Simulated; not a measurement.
# Ir4Lu4Sn4, PBE: a self-consistent calculation at fixed positions

Program: an electronic-structure code (development build), plane waves with its own PAW datasets. The cell is a known structure type with other elements put in, then strained and with its atoms displaced. It was generated, and needn't be a real material.

## Input

Lengths are in Å, energies in eV and positions fractional. Keys for the starting density, mixing and convergence are left out.

```yaml
crystal:
  lattice:
    - [6.981272, -0.003989, -0.001722]
    - [-0.002509, 4.396477, 0.006341]
    - [-0.001945, 0.011386, 7.888441]
  atoms:
    - { symbol: Ir, position: [0.326776, 0.234279, 0.448133] }
    - { symbol: Ir, position: [0.172847, 0.751599, 0.932404] }
    - { symbol: Ir, position: [0.840157, 0.248763, 0.075397] }
    - { symbol: Ir, position: [0.686005, 0.746697, 0.565119] }
    - { symbol: Lu, position: [0.006443, 0.25137, 0.682913] }
    - { symbol: Lu, position: [0.525685, 0.747227, 0.200237] }
    - { symbol: Lu, position: [0.479053, 0.252988, 0.81547] }
    - { symbol: Lu, position: [0.002471, 0.731959, 0.313745] }
    - { symbol: Sn, position: [0.197608, 0.253202, 0.108447] }
    - { symbol: Sn, position: [0.277988, 0.789142, 0.625422] }
    - { symbol: Sn, position: [0.713224, 0.236381, 0.37908] }
    - { symbol: Sn, position: [0.787454, 0.749826, 0.87969] }
kpoints:
  mp_grid: { grid: [3, 4, 3], shift: [0.5, 0.0, 0.0] }
magnetization:
  spin_polarized: false
scf:
  occupations: { method: fermi_dirac }
  lower_state_search: "off"
hamiltonian:
  pseudopotentials: { kind: paw }
  xc: pbe
basis:
  ecutwfc: 420
```

## Result

- Free energy: -130774.7721 eV per cell, -10897.8977 eV per atom (its zero depends on the PAW datasets)
- Energy extrapolated to zero smearing: -130774.6878 eV per cell
- Valence electrons: 224
- k-points at the start of the run: 19
- Spin: not polarised

Electrons near each atom are the smooth valence density's integral over a sphere (radii in Å: Ir 1.40, Lu 1.40, Sn 1.40). The spheres may overlap, only waves up to 11 Å⁻¹ are summed, and the values aren't ionic charges.

| Atom | Electrons |
|---|---|
| Ir 1 | 16.04 |
| Ir 2 | 16.11 |
| Ir 3 | 16.11 |
| Ir 4 | 16.02 |
| Lu 5 | 22.94 |
| Lu 6 | 22.87 |
| Lu 7 | 22.88 |
| Lu 8 | 22.92 |
| Sn 9 | 12.67 |
| Sn 10 | 12.75 |
| Sn 11 | 12.69 |
| Sn 12 | 12.59 |

Long-wave Fourier components of the smooth valence density, as its integral over the cell times exp(-iG·r), in electrons:

| h k l | d, Å | Re | Im |
|---|---|---|---|
| 0 0 1 | 7.888 | -2.21 | 0.49 |
| 1 0 0 | 6.981 | 4.65 | -0.52 |
| 1 0 -1 | 5.229 | -9.21 | -0.37 |
| 1 0 1 | 5.227 | 8.85 | -1.38 |
| 0 1 0 | 4.396 | 1.29 | -0.35 |
| 0 0 2 | 3.944 | -19.2 | 0.21 |
| 0 1 1 | 3.845 | 23.5 | 1.73 |
| 0 1 -1 | 3.836 | -28.5 | -3.50 |
| 1 -1 0 | 3.722 | 4.27 | -2.29 |
| 1 1 0 | 3.718 | -9.59 | -2.95 |
| 2 0 0 | 3.491 | 14.5 | -3.43 |
| 1 0 -2 | 3.435 | 5.56 | 2.76 |
| 1 0 2 | 3.433 | -0.50 | -8.20 |
| 1 -1 -1 | 3.370 | -11.7 | -1.21 |

This state isn't known to be the ground state.
